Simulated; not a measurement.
# Si8Sb8, PBE: a self-consistent calculation at fixed positions

Program: an electronic-structure code (development build), plane waves with its own PAW datasets. The cell is a known structure type with other elements put in, then strained and with its atoms displaced. It was generated, and needn't be a real material.

## Input

Lengths are in Å, energies in eV and positions fractional. Keys for the starting density, mixing and convergence are left out.

```yaml
crystal:
  lattice:
    - [1.982671, 3.332573, -0.129169]
    - [-2.057954, 3.376038, -0.074234]
    - [-0.334305, -3.00449, 23.942945]
  atoms:
    - { symbol: Si, position: [0.14951, 0.096189, 0.373567] }
    - { symbol: Sb, position: [0.027149, 0.022843, 0.094821] }
    - { symbol: Sb, position: [0.242328, 0.318013, 0.845547] }
    - { symbol: Si, position: [0.980025, 0.01302, 0.003584] }
    - { symbol: Sb, position: [0.686267, 0.642048, 0.963262] }
    - { symbol: Si, position: [0.241256, 0.218135, 0.755817] }
    - { symbol: Si, position: [0.539326, 0.476136, 0.501339] }
    - { symbol: Si, position: [0.679593, 0.599566, 0.878211] }
    - { symbol: Si, position: [0.700713, 0.740766, 0.128334] }
    - { symbol: Sb, position: [0.524916, 0.537759, 0.596161] }
    - { symbol: Sb, position: [0.738469, 0.7625, 0.219197] }
    - { symbol: Si, position: [0.881806, 0.899444, 0.625235] }
    - { symbol: Sb, position: [0.454003, 0.463843, 0.343313] }
    - { symbol: Sb, position: [0.874617, 0.921683, 0.716326] }
    - { symbol: Si, position: [0.372055, 0.442095, 0.254903] }
    - { symbol: Sb, position: [0.136382, 0.133707, 0.464823] }
kpoints:
  mp_grid: { grid: [5, 5, 1], shift: [0.5, 0.0, 0.5] }
magnetization:
  spin_polarized: false
scf:
  occupations: { method: fermi_dirac }
  lower_state_search: "off"
hamiltonian:
  pseudopotentials: { kind: paw }
  xc: pbe
basis:
  ecutwfc: 420
```

## Result

- Free energy: -56936.1066 eV per cell, -3558.5067 eV per atom (its zero depends on the PAW datasets)
- Energy extrapolated to zero smearing: -56935.9543 eV per cell
- Valence electrons: 152
- k-points at the start of the run: 13
- Spin: not polarised

Electrons near each atom are the smooth valence density's integral over a sphere (radii in Å: Si 1.40, Sb 1.40). The spheres may overlap, only waves up to 11 Å⁻¹ are summed, and the values aren't ionic charges.

| Atom | Electrons |
|---|---|
| Si 1 | 4.11 |
| Sb 2 | 13.73 |
| Sb 3 | 13.82 |
| Si 4 | 3.98 |
| Sb 5 | 13.81 |
| Si 6 | 4.04 |
| Si 7 | 3.90 |
| Si 8 | 4.47 |
| Si 9 | 4.12 |
| Sb 10 | 13.68 |
| Sb 11 | 13.72 |
| Si 12 | 4.11 |
| Sb 13 | 13.83 |
| Sb 14 | 13.67 |
| Si 15 | 4.18 |
| Sb 16 | 13.67 |

Long-wave Fourier components of the smooth valence density, as its integral over the cell times exp(-iG·r), in electrons:

| h k l | d, Å | Re | Im |
|---|---|---|---|
| 0 0 1 | 23.833 | 0.00 | -0.12 |
| 0 0 2 | 11.917 | -0.98 | 1.36 |
| 0 0 3 | 7.944 | 0.82 | 1.44 |
| 0 0 4 | 5.958 | -3.87 | 2.82 |
| 0 0 5 | 4.767 | -1.83 | -1.13 |
| 0 0 6 | 3.972 | -2.37 | 2.03 |
| 0 1 0 | 3.489 | -3.66 | 4.66 |
| 0 1 -1 | 3.481 | -0.16 | 11.0 |
| 1 0 -1 | 3.426 | 8.72 | 8.12 |
| 0 1 1 | 3.425 | 10.5 | 9.78 |
| 1 0 0 | 3.410 | -0.13 | 6.21 |
| 0 0 7 | 3.405 | -0.60 | -0.39 |
| 0 1 -2 | 3.400 | -20.6 | 10.6 |
| 1 0 -2 | 3.373 | -18.3 | 3.80 |

This state isn't known to be the ground state.
